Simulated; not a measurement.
# Zn8Ga6, PBE: a self-consistent calculation at fixed positions

Program: an electronic-structure code (development build), plane waves with its own PAW datasets. The cell is a known structure type with other elements put in, then strained and with its atoms displaced. It was generated, and needn't be a real material.

## Input

Lengths are in Å, energies in eV and positions fractional. Keys for the starting density, mixing and convergence are left out.

```yaml
crystal:
  lattice:
    - [5.8919, -0.119275, 0.028407]
    - [-0.12198, 6.308225, -0.212323]
    - [-2.731032, -0.130389, 5.414808]
  atoms:
    - { symbol: Zn, position: [0.341467, 0.116219, 0.08281] }
    - { symbol: Zn, position: [0.630575, 0.615399, 0.406629] }
    - { symbol: Zn, position: [0.664759, 0.863298, 0.921826] }
    - { symbol: Zn, position: [0.342665, 0.367576, 0.588978] }
    - { symbol: Zn, position: [0.159541, 0.826479, 0.421585] }
    - { symbol: Zn, position: [0.855078, 0.348281, 0.096026] }
    - { symbol: Zn, position: [0.857844, 0.155153, 0.596828] }
    - { symbol: Zn, position: [0.118773, 0.647272, 0.902201] }
    - { symbol: Ga, position: [0.344222, 0.423289, 0.228488] }
    - { symbol: Ga, position: [0.647075, 0.940553, 0.254586] }
    - { symbol: Ga, position: [0.644767, 0.590909, 0.760838] }
    - { symbol: Ga, position: [0.387694, 0.075876, 0.754808] }
    - { symbol: Ga, position: [0.001525, 0.994599, 0.984999] }
    - { symbol: Ga, position: [0.00499, 0.510188, 0.494593] }
kpoints:
  mp_grid: { grid: [4, 3, 4], shift: [0.5, 0.5, 0.0] }
magnetization:
  spin_polarized: false
scf:
  occupations: { method: fermi_dirac }
  lower_state_search: "off"
hamiltonian:
  pseudopotentials: { kind: paw }
  xc: pbe
basis:
  ecutwfc: 420
```

## Result

- Free energy: -49230.9308 eV per cell, -3516.4951 eV per atom (its zero depends on the PAW datasets)
- Energy extrapolated to zero smearing: -49230.8697 eV per cell
- Valence electrons: 174
- k-points at the start of the run: 24
- Spin: not polarised

Electrons near each atom are the smooth valence density's integral over a sphere (radii in Å: Zn 1.40, Ga 1.40). The spheres may overlap, only waves up to 11 Å⁻¹ are summed, and the values aren't ionic charges.

| Atom | Electrons |
|---|---|
| Zn 1 | 12.73 |
| Zn 2 | 12.46 |
| Zn 3 | 12.89 |
| Zn 4 | 12.40 |
| Zn 5 | 11.37 |
| Zn 6 | 11.38 |
| Zn 7 | 11.40 |
| Zn 8 | 11.47 |
| Ga 9 | 13.12 |
| Ga 10 | 12.85 |
| Ga 11 | 13.19 |
| Ga 12 | 12.86 |
| Ga 13 | 13.19 |
| Ga 14 | 12.91 |

Long-wave Fourier components of the smooth valence density, as its integral over the cell times exp(-iG·r), in electrons:

| h k l | d, Å | Re | Im |
|---|---|---|---|
| 0 1 0 | 6.294 | -0.88 | 1.58 |
| 0 0 1 | 5.419 | 2.34 | 1.38 |
| 1 0 0 | 5.265 | -3.72 | 0.39 |
| 1 0 -1 | 5.081 | 2.56 | 1.23 |
| 0 1 -1 | 4.251 | 26.5 | -2.52 |
| 1 -1 0 | 4.176 | 9.36 | 0.87 |
| 0 1 1 | 3.976 | 23.0 | 1.65 |
| 1 -1 -1 | 3.953 | -8.10 | -4.25 |
| 1 1 -1 | 3.953 | -13.0 | 0.69 |
| 1 1 0 | 3.914 | -14.8 | 3.56 |
| 0 2 0 | 3.147 | 26.6 | -3.78 |
| 1 0 1 | 3.138 | -0.53 | 3.17 |
| 1 0 -2 | 3.022 | 43.8 | -4.30 |
| 2 0 -1 | 2.942 | 0.51 | -4.27 |

This state isn't known to be the ground state.
